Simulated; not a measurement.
# ZnSe4Al2, a composed functional: a self-consistent calculation at fixed positions

Program: an electronic-structure code (development build), plane waves with its own PAW datasets. The cell is a crystal's, with a point defect. It was generated, and needn't be a real material.

## Input

Lengths are in Å, energies in eV and positions fractional. Keys for the starting density, mixing and convergence are left out.

```yaml
crystal:
  lattice:
    - [-0.002798, 5.284368, -0.097806]
    - [5.416698, -0.002798, 0.051415]
    - [2.65603, 2.737649, -5.340939]
  atoms:
    - { symbol: Zn, position: [0.001934, 0.016498, 0.989117] }
    - { symbol: Se, position: [0.805991, 0.24398, 0.477027] }
    - { symbol: Se, position: [0.415322, 0.398568, 0.689392] }
    - { symbol: Al, position: [0.598086, 0.123516, 0.254677] }
    - { symbol: Se, position: [0.892078, 0.867639, 0.711802] }
    - { symbol: Se, position: [0.085329, 0.57408, 0.268811] }
    - { symbol: Al, position: [0.529622, 0.455572, 0.027069] }
kpoints:
  mp_grid: { grid: [2, 2, 2], shift: [0, 0, 0] }
magnetization:
  spin_polarized: false
scf:
  occupations: { method: cold, width: 0.044 }
hamiltonian:
  pseudopotentials: { kind: paw }
  xc: { exchange: pbesol, correlation: pbesol, exx: { coeff: 0.397 } }
basis:
  ecutwfc: 420
```

## Result

The hybrid ran on the mesh above. Its free energy and density were then corrected to a 4×4×4 mesh, by adding the change that a PBEsol run showed between the two meshes.

- Free energy: -26141.3433 eV per cell, -3734.4776 eV per atom (its zero depends on the PAW datasets)
- Valence electrons: 82
- k-points at the start of the run: 8
- Spin: not polarised

Electrons near each atom are the smooth valence density's integral over a sphere (radii in Å: Zn 1.40, Se 1.40, Al 1.40). The spheres may overlap, only waves up to 11 Å⁻¹ are summed, and the values aren't ionic charges.

| Atom | Electrons |
|---|---|
| Zn 1 | 11.39 |
| Se 2 | 16.17 |
| Se 3 | 15.12 |
| Al 4 | 2.43 |
| Se 5 | 15.28 |
| Se 6 | 15.90 |
| Al 7 | 2.42 |

Long-wave Fourier components of the smooth valence density, as its integral over the cell times exp(-iG·r), in electrons:

| h k l | d, Å | Re | Im |
|---|---|---|---|
| 0 0 1 | 5.314 | -11.5 | 9.16 |
| 0 1 0 | 4.863 | -3.57 | -8.05 |
| 1 0 1 | 4.801 | -1.29 | -21.3 |
| 0 1 1 | 4.789 | 12.2 | 22.0 |
| 1 0 0 | 4.662 | 22.5 | 8.34 |
| 1 -1 0 | 3.782 | 10.2 | 2.54 |
| 1 1 1 | 3.780 | -13.9 | 5.01 |
| 1 -1 1 | 3.141 | 17.6 | 31.8 |
| 1 1 2 | 3.099 | 32.3 | -31.9 |
| 1 1 0 | 3.062 | 18.4 | 27.0 |
| 1 -1 -1 | 3.026 | 9.50 | -36.6 |
| 1 0 2 | 2.994 | 0.11 | 19.9 |
| 0 1 -1 | 2.991 | 9.27 | 0.42 |
| 0 1 2 | 2.939 | 18.1 | -16.2 |

This state isn't known to be the ground state.
